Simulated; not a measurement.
# BeK4Se2, r2SCAN with spin-orbit coupling: a self-consistent calculation at fixed positions

Program: an electronic-structure code (development build), plane waves with its own PAW datasets. The cell is a known structure type with other elements put in, at an estimated volume. It was generated, and needn't be a real material.

## Input

Lengths are in Å, energies in eV and positions fractional. Keys for the starting density, mixing and convergence are left out.

```yaml
crystal:
  lattice:
    - [2.853953, 4.943192, 0.0]
    - [-2.853953, 4.943192, 0.0]
    - [0.0, -3.295458, 8.641188]
  atoms:
    - { symbol: Be, position: [0.0, 0.0, 0.0] }
    - { symbol: K, position: [0.37615, 0.37615, 0.12845] }
    - { symbol: K, position: [0.62385, 0.62385, 0.87155] }
    - { symbol: Se, position: [0.07985, 0.07985, 0.23955] }
    - { symbol: Se, position: [0.92015, 0.92015, 0.76045] }
    - { symbol: K, position: [0.20833, 0.20833, 0.62499] }
    - { symbol: K, position: [0.79167, 0.79167, 0.37501] }
kpoints:
  mp_grid: { grid: [4, 4, 2], shift: [0.0, 0.0, 0.5] }
magnetization:
  noncollinear: true
  spin_orbit: true
scf:
  occupations: { method: fermi_dirac }
hamiltonian:
  pseudopotentials: { kind: paw_fr }
  xc: r2scan
basis:
  ecutwfc: 500
```

## Result

- Free energy: -17215.4893 eV per cell, -2459.3556 eV per atom (its zero depends on the PAW datasets)
- Energy extrapolated to zero smearing: -17215.4200 eV per cell
- Valence electrons: 70
- k-points at the start of the run: 10
- Spin: spinor wavefunctions, with every site's spin moment under 0.01 μB

Electrons near each atom are the smooth valence density's integral over a sphere (radii in Å: Be 1.31, K 1.40, Se 1.40). The spheres may overlap, only waves up to 11 Å⁻¹ are summed, and the values aren't ionic charges.

| Atom | Electrons |
|---|---|
| Be 1 | 2.03 |
| K 2 | 7.82 |
| K 3 | 7.82 |
| Se 4 | 15.10 |
| Se 5 | 15.10 |
| K 6 | 7.81 |
| K 7 | 7.81 |

Long-wave Fourier components of the smooth valence density, as its integral over the cell times exp(-iG·r), in electrons:

| h k l | d, Å | Re | Im |
|---|---|---|---|
| 0 0 1 | 8.641 | 3.43 | 0.00 |
| 0 1 0 | 4.856 | 19.1 | 0.00 |
| 1 1 -1 | 4.856 | 19.1 | 0.00 |
| 1 0 0 | 4.856 | 19.1 | 0.00 |
| 0 1 -1 | 4.619 | 4.42 | 0.00 |
| 1 1 0 | 4.619 | 4.42 | 0.00 |
| 1 0 -1 | 4.619 | 4.42 | 0.00 |
| 0 0 2 | 4.321 | -25.7 | 0.00 |
| 0 1 1 | 3.930 | -15.9 | 0.00 |
| 1 1 -2 | 3.930 | -15.9 | 0.00 |
| 1 0 1 | 3.930 | -15.9 | 0.00 |
| 0 1 -2 | 3.578 | 0.73 | 0.00 |
| 1 1 1 | 3.578 | 0.72 | 0.00 |
| 1 0 -2 | 3.578 | 0.73 | 0.00 |

This state isn't known to be the ground state.
